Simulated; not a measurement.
# K4H4O3CrCe, r2SCAN +U: a self-consistent calculation at fixed positions

Program: an electronic-structure code (development build), plane waves with its own PAW datasets. The cell is a stack of two films. It was generated, and needn't be a real material.

## Input

Lengths are in Å, energies in eV and positions fractional. Keys for the starting density, mixing and convergence are left out.

```yaml
crystal:
  lattice:
    - [4.062943, 0.036718, 0.008925]
    - [-0.051927, -5.750434, 0.02814]
    - [0.026082, -0.058149, 11.78626]
  atoms:
    - { symbol: K, position: [0.063867, 0.284396, 0.079398] }
    - { symbol: K, position: [0.576338, 0.688709, 0.256535] }
    - { symbol: K, position: [0.103045, 0.239411, 0.449272] }
    - { symbol: K, position: [0.627954, 0.723629, 0.636407] }
    - { symbol: H, position: [0.113962, 0.712689, 0.098509] }
    - { symbol: H, position: [0.558812, 0.244581, 0.261749] }
    - { symbol: H, position: [0.079855, 0.766594, 0.449383] }
    - { symbol: H, position: [0.498801, 0.229929, 0.63846] }
    - { symbol: O, position: [0.289535, 0.052651, 0.916852] }
    - { symbol: O, position: [0.771928, 0.734725, 0.788265] }
    - { symbol: O, position: [0.245925, 0.542632, 0.86442] }
    - { symbol: Cr, position: [0.315295, 0.752692, 0.787554] }
    - { symbol: Ce, position: [0.712827, 0.273156, 0.77024] }
kpoints:
  mp_grid: { grid: [5, 3, 2], shift: [0.0, 0.0, 0.0] }
magnetization:
  spin_polarized: false
scf:
  occupations: { method: fermi_dirac }
hamiltonian:
  pseudopotentials: { kind: paw }
  xc: r2scan
  hubbard:
    projectors: atomic
    sites:
      - { species: Ce, l: f, u_eff: 6.45 }
      - { species: Cr, l: d, u_eff: 2.52 }
basis:
  ecutwfc: 500
```

## Result

- Free energy: -17901.3579 eV per cell, -1377.0275 eV per atom (its zero depends on the PAW datasets)
- Energy extrapolated to zero smearing: -17901.2775 eV per cell
- Valence electrons: 84
- k-points at the start of the run: 16
- Spin: not polarised

Electrons near each atom are the smooth valence density's integral over a sphere (radii in Å: K 1.40, H 0.66, O 0.95, Cr 1.40, Ce 1.40). The spheres may overlap, only waves up to 11 Å⁻¹ are summed, and the values aren't ionic charges.

| Atom | Electrons |
|---|---|
| K 1 | 7.85 |
| K 2 | 7.83 |
| K 3 | 7.82 |
| K 4 | 8.61 |
| H 5 | 0.58 |
| H 6 | 0.60 |
| H 7 | 0.59 |
| H 8 | 0.75 |
| O 9 | 5.42 |
| O 10 | 5.81 |
| O 11 | 5.84 |
| Cr 12 | 15.10 |
| Ce 13 | 9.32 |

Eigenvalues of the Hubbard occupation matrices (for one spin):

- Cr 12 3d: 0.34 0.41 0.52 0.66 0.94
- Ce 13 4f: 0.00 0.00 0.00 0.01 0.01 0.01 0.60

Long-wave Fourier components of the smooth valence density, as its integral over the cell times exp(-iG·r), in electrons:

| h k l | d, Å | Re | Im |
|---|---|---|---|
| 0 0 1 | 11.786 | 7.77 | 27.2 |
| 0 0 2 | 5.893 | -20.9 | 11.2 |
| 0 1 0 | 5.750 | -6.59 | 8.65 |
| 0 1 1 | 5.188 | -13.1 | -1.63 |
| 0 1 -1 | 5.147 | 12.4 | -0.80 |
| 0 1 2 | 4.136 | 5.00 | -20.2 |
| 0 1 -2 | 4.095 | 8.36 | -23.1 |
| 1 0 0 | 4.062 | -5.83 | -8.15 |
| 0 0 3 | 3.929 | -14.0 | -12.0 |
| 1 0 1 | 3.846 | 3.54 | -17.5 |
| 1 0 -1 | 3.835 | 0.01 | -1.56 |
| 1 0 2 | 3.352 | 30.0 | -11.3 |
| 1 -1 0 | 3.346 | 1.61 | 13.7 |
| 1 0 -2 | 3.338 | 4.44 | -10.4 |

This state isn't known to be the ground state.
